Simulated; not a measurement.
# RhMn3N, a composed functional: a self-consistent calculation at fixed positions

Program: an electronic-structure code (development build), plane waves with its own PAW datasets. The cell matches entry 1009048 of the Crystallography Open Database, at 1.023 times its volume per atom.

## Input

Lengths are in Å, energies in eV and positions fractional. Keys for the starting density, mixing and convergence are left out.

```yaml
crystal:
  lattice:
    - [3.96843282, 0.0, 0.0]
    - [0.0, 3.96843282, 0.0]
    - [0.0, 0.0, 3.96843282]
  atoms:
    - { symbol: Rh, position: [0.0, 0.0, 0.0] }
    - { symbol: Mn, position: [0.0, 0.5, 0.5] }
    - { symbol: Mn, position: [0.5, 0.0, 0.5] }
    - { symbol: Mn, position: [0.5, 0.5, 0.0] }
    - { symbol: "N", position: [0.5, 0.5, 0.5] }
kpoints:
  mp_grid: { grid: [5, 5, 5], shift: [0.5, 0.5, 0.5] }
magnetization:
  spin_polarized: false
scf:
  occupations: { method: fermi_dirac, width: 0.0924 }
  lower_state_search: "off"
hamiltonian:
  pseudopotentials: { kind: paw }
  xc: { exchange: rpbe, correlation: pbe }
basis:
  ecutwfc: 420
```

## Result

- Free energy: -18505.9726 eV per cell, -3701.1945 eV per atom (its zero depends on the PAW datasets)
- Energy extrapolated to zero smearing: -18505.8465 eV per cell
- Valence electrons: 67
- k-points at the start of the run: 10
- Spin: not polarised

Electrons near each atom are the smooth valence density's integral over a sphere (radii in Å: Rh 1.40, Mn 1.40, N 1.02). The spheres may overlap, only waves up to 11 Å⁻¹ are summed, and the values aren't ionic charges.

| Atom | Electrons |
|---|---|
| Rh 1 | 16.09 |
| Mn 2 | 14.77 |
| Mn 3 | 14.77 |
| Mn 4 | 14.77 |
| N 5 | 5.07 |

Long-wave Fourier components of the smooth valence density, as its integral over the cell times exp(-iG·r), in electrons:

| h k l | d, Å | Re | Im |
|---|---|---|---|
| 0 0 1 | 3.968 | -2.94 | 0.00 |
| 0 1 0 | 3.968 | -2.94 | 0.00 |
| 1 0 0 | 3.968 | -2.94 | 0.00 |
| 0 1 1 | 2.806 | 3.22 | 0.00 |
| 0 1 -1 | 2.806 | 3.22 | 0.00 |
| 1 0 1 | 2.806 | 3.22 | 0.00 |
| 1 0 -1 | 2.806 | 3.22 | 0.00 |
| 1 1 0 | 2.806 | 3.22 | 0.00 |
| 1 -1 0 | 2.806 | 3.22 | 0.00 |
| 1 1 1 | 2.291 | 30.9 | 0.00 |
| 1 1 -1 | 2.291 | 30.9 | 0.00 |
| 1 -1 1 | 2.291 | 30.9 | 0.00 |
| 1 -1 -1 | 2.291 | 30.9 | 0.00 |
| 0 0 2 | 1.984 | 30.8 | 0.00 |

This state isn't known to be the ground state.
